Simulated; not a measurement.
# Au, r2SCAN: a self-consistent calculation at fixed positions

Program: an electronic-structure code (development build), plane waves with its own PAW datasets. The cell matches entry 9013039 of the Crystallography Open Database, at 0.976 times its volume per atom.

## Input

Lengths are in Å, energies in eV and positions fractional. Keys for the starting density, mixing and convergence are left out.

```yaml
crystal:
  lattice:
    - [0.0, 2.03808216, 2.03808216]
    - [2.03808216, 0.0, 2.03808216]
    - [2.03808216, 2.03808216, 0.0]
  atoms:
    - { symbol: Au, position: [0.0, 0.0, 0.0] }
kpoints:
  mp_grid: { grid: [8, 8, 8], shift: [0.0, 0.0, 0.0] }
magnetization:
  spin_polarized: false
scf:
  occupations: { method: fermi_dirac }
  lower_state_search: "off"
hamiltonian:
  pseudopotentials: { kind: paw }
  xc: r2scan
basis:
  ecutwfc: 500
```

## Result

- Free energy: -13163.4655 eV per cell, -13163.4655 eV per atom (its zero depends on the PAW datasets)
- Energy extrapolated to zero smearing: -13163.4573 eV per cell
- Valence electrons: 19
- k-points at the start of the run: 29
- Spin: not polarised

Electrons near each atom are the smooth valence density's integral over a sphere (radii in Å: Au 1.40). The spheres may overlap, only waves up to 11 Å⁻¹ are summed, and the values aren't ionic charges.

| Atom | Electrons |
|---|---|
| Au 1 | 17.90 |

Long-wave Fourier components of the smooth valence density, as its integral over the cell times exp(-iG·r), in electrons:

| h k l | d, Å | Re | Im |
|---|---|---|---|
| 0 0 1 | 2.353 | 9.02 | 0.00 |
| 0 1 0 | 2.353 | 9.02 | 0.00 |
| 1 0 0 | 2.353 | 9.02 | 0.00 |
| 1 1 1 | 2.353 | 9.02 | 0.00 |
| 0 1 1 | 2.038 | 7.31 | 0.00 |
| 1 0 1 | 2.038 | 7.31 | 0.00 |
| 1 1 0 | 2.038 | 7.31 | 0.00 |
| 0 1 -1 | 1.441 | 3.37 | 0.00 |
| 1 0 -1 | 1.441 | 3.37 | 0.00 |
| 1 1 2 | 1.441 | 3.37 | 0.00 |
| 1 2 1 | 1.441 | 3.37 | 0.00 |
| 1 -1 0 | 1.441 | 3.37 | 0.00 |
| 2 1 1 | 1.441 | 3.37 | 0.00 |
| 0 1 2 | 1.229 | 1.89 | 0.00 |

This state isn't known to be the ground state.
